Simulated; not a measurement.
# Ba2Ti2O6, r2SCAN +U: a self-consistent calculation at fixed positions

Program: an electronic-structure code (development build), plane waves with its own PAW datasets. The cell matches entry 2100859 of the Crystallography Open Database, at 1.008 times its volume per atom.

## Input

Lengths are in Å, energies in eV and positions fractional. Keys for the starting density, mixing and convergence are left out.

```yaml
crystal:
  lattice:
    - [4.01004425, 0.0, 4.02829086]
    - [0.0, 4.01004425, 0.0]
    - [4.01004425, 0.0, -4.02829086]
  atoms:
    - { symbol: Ba, position: [0.0, 0.0, 0.0] }
    - { symbol: Ba, position: [0.5, 0.0, 0.5] }
    - { symbol: Ti, position: [0.495, 0.5, 0.005] }
    - { symbol: Ti, position: [0.995, 0.5, 0.505] }
    - { symbol: O, position: [0.2595, 0.5, 0.2405] }
    - { symbol: O, position: [0.7595, 0.5, 0.7405] }
    - { symbol: O, position: [0.0085, 0.0, 0.4915] }
    - { symbol: O, position: [0.5085, 0.0, 0.9915] }
    - { symbol: O, position: [0.2585, 0.5, 0.7415] }
    - { symbol: O, position: [0.7585, 0.5, 0.2415] }
kpoints:
  mp_grid: { grid: [3, 5, 3], shift: [0.5, 0.0, 0.5] }
magnetization:
  spin_polarized: false
scf:
  occupations: { method: methfessel_paxton, width: 0.2742 }
hamiltonian:
  pseudopotentials: { kind: paw }
  xc: r2scan
  hubbard:
    projectors: all-electron-ortho-atomic
    sites: [{ species: Ti, l: d, u_eff: 6.23 }]
basis:
  ecutwfc: 500
```

## Result

- Free energy: -20357.3188 eV per cell, -2035.7319 eV per atom (its zero depends on the PAW datasets)
- Energy extrapolated to zero smearing: -20357.3188 eV per cell
- Valence electrons: 80
- k-points at the start of the run: 12
- Spin: not polarised

Electrons near each atom are the smooth valence density's integral over a sphere (radii in Å: Ba 1.40, Ti 1.40, O 0.95). The spheres may overlap, only waves up to 11 Å⁻¹ are summed, and the values aren't ionic charges.

| Atom | Electrons |
|---|---|
| Ba 1 | 7.45 |
| Ba 2 | 7.45 |
| Ti 3 | 11.47 |
| Ti 4 | 11.47 |
| O 5 | 5.78 |
| O 6 | 5.78 |
| O 7 | 5.77 |
| O 8 | 5.77 |
| O 9 | 5.77 |
| O 10 | 5.77 |

Eigenvalues of the Hubbard occupation matrices (for one spin):

- Ti 3 3d: 0.14 0.15 0.15 0.28 0.28
- Ti 4 3d: 0.14 0.15 0.15 0.28 0.28

Long-wave Fourier components of the smooth valence density, as its integral over the cell times exp(-iG·r), in electrons:

| h k l | d, Å | Re | Im |
|---|---|---|---|
| 1 0 -1 | 4.028 | -16.8 | -0.12 |
| 0 1 0 | 4.010 | -16.8 | 0.00 |
| 1 0 1 | 4.010 | -16.8 | 0.00 |
| 0 0 2 | 2.842 | 10.8 | -1.94 |
| 1 1 -1 | 2.842 | 10.8 | 1.94 |
| 1 -1 -1 | 2.842 | 10.8 | 1.94 |
| 2 0 0 | 2.842 | 10.8 | 1.94 |
| 1 1 1 | 2.836 | 10.7 | 0.00 |
| 1 -1 1 | 2.836 | 10.7 | 0.00 |
| 0 1 2 | 2.319 | 14.5 | 3.20 |
| 0 1 -2 | 2.319 | 14.5 | -3.20 |
| 2 1 0 | 2.319 | 14.5 | -3.20 |
| 2 -1 0 | 2.319 | 14.5 | -3.20 |
| 2 0 -2 | 2.014 | 29.5 | -2.96 |

This state isn't known to be the ground state.
